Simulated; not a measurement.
# SrVO3, a composed functional: a self-consistent calculation at fixed positions

Program: an electronic-structure code (development build), plane waves with its own PAW datasets. The cell is strained, with displaced atoms. It was generated, and needn't be a real material.

## Input

Lengths are in Å, energies in eV and positions fractional. Keys for the starting density, mixing and convergence are left out.

```yaml
crystal:
  lattice:
    - [3.852479, -0.029972, 0.000444]
    - [-0.029972, 3.821723, 0.018433]
    - [0.000444, 0.018433, 3.84076]
  atoms:
    - { symbol: Sr, position: [0.499533, 0.506124, 0.475333] }
    - { symbol: V, position: [0.001419, 0.010595, 0.013025] }
    - { symbol: O, position: [0.525935, 0.998072, 0.982821] }
    - { symbol: O, position: [0.012581, 0.530015, 0.023957] }
    - { symbol: O, position: [0.976851, 0.058379, 0.503237] }
kpoints:
  mp_grid: { grid: [5, 5, 5], shift: [0.5, 0.5, 0.5] }
magnetization:
  spin_polarized: false
scf:
  occupations: { method: fermi_dirac }
  lower_state_search: "off"
hamiltonian:
  pseudopotentials: { kind: paw }
  xc: { exchange: { pbe: 0.26, slater: 0.74 }, correlation: pbe }
basis:
  ecutwfc: 420
```

## Result

- Free energy: -7959.2197 eV per cell, -1591.8439 eV per atom (its zero depends on the PAW datasets)
- Energy extrapolated to zero smearing: -7959.2040 eV per cell
- Valence electrons: 41
- k-points at the start of the run: 63
- Spin: not polarised

Electrons near each atom are the smooth valence density's integral over a sphere (radii in Å: Sr 1.40, V 1.40, O 0.95). The spheres may overlap, only waves up to 11 Å⁻¹ are summed, and the values aren't ionic charges.

| Atom | Electrons |
|---|---|
| Sr 1 | 8.12 |
| V 2 | 13.65 |
| O 3 | 5.68 |
| O 4 | 5.69 |
| O 5 | 5.68 |

Long-wave Fourier components of the smooth valence density, as its integral over the cell times exp(-iG·r), in electrons:

| h k l | d, Å | Re | Im |
|---|---|---|---|
| 1 0 0 | 3.852 | 8.60 | 1.06 |
| 0 0 1 | 3.841 | 8.54 | -1.83 |
| 0 1 0 | 3.821 | 8.32 | -1.20 |
| 1 -1 0 | 2.734 | 7.10 | 2.93 |
| 0 1 1 | 2.722 | 7.93 | 2.82 |
| 1 0 1 | 2.720 | 7.36 | -1.28 |
| 1 0 -1 | 2.719 | 7.64 | 0.68 |
| 0 1 -1 | 2.696 | 7.59 | 0.53 |
| 1 1 0 | 2.692 | 7.50 | 0.12 |
| 1 -1 -1 | 2.235 | -6.23 | -0.45 |
| 1 -1 1 | 2.220 | -6.37 | -1.97 |
| 1 1 1 | 2.212 | -6.45 | 1.04 |
| 1 1 -1 | 2.197 | -6.45 | 2.54 |
| 2 0 0 | 1.926 | 15.6 | -0.63 |

This state isn't known to be the ground state.
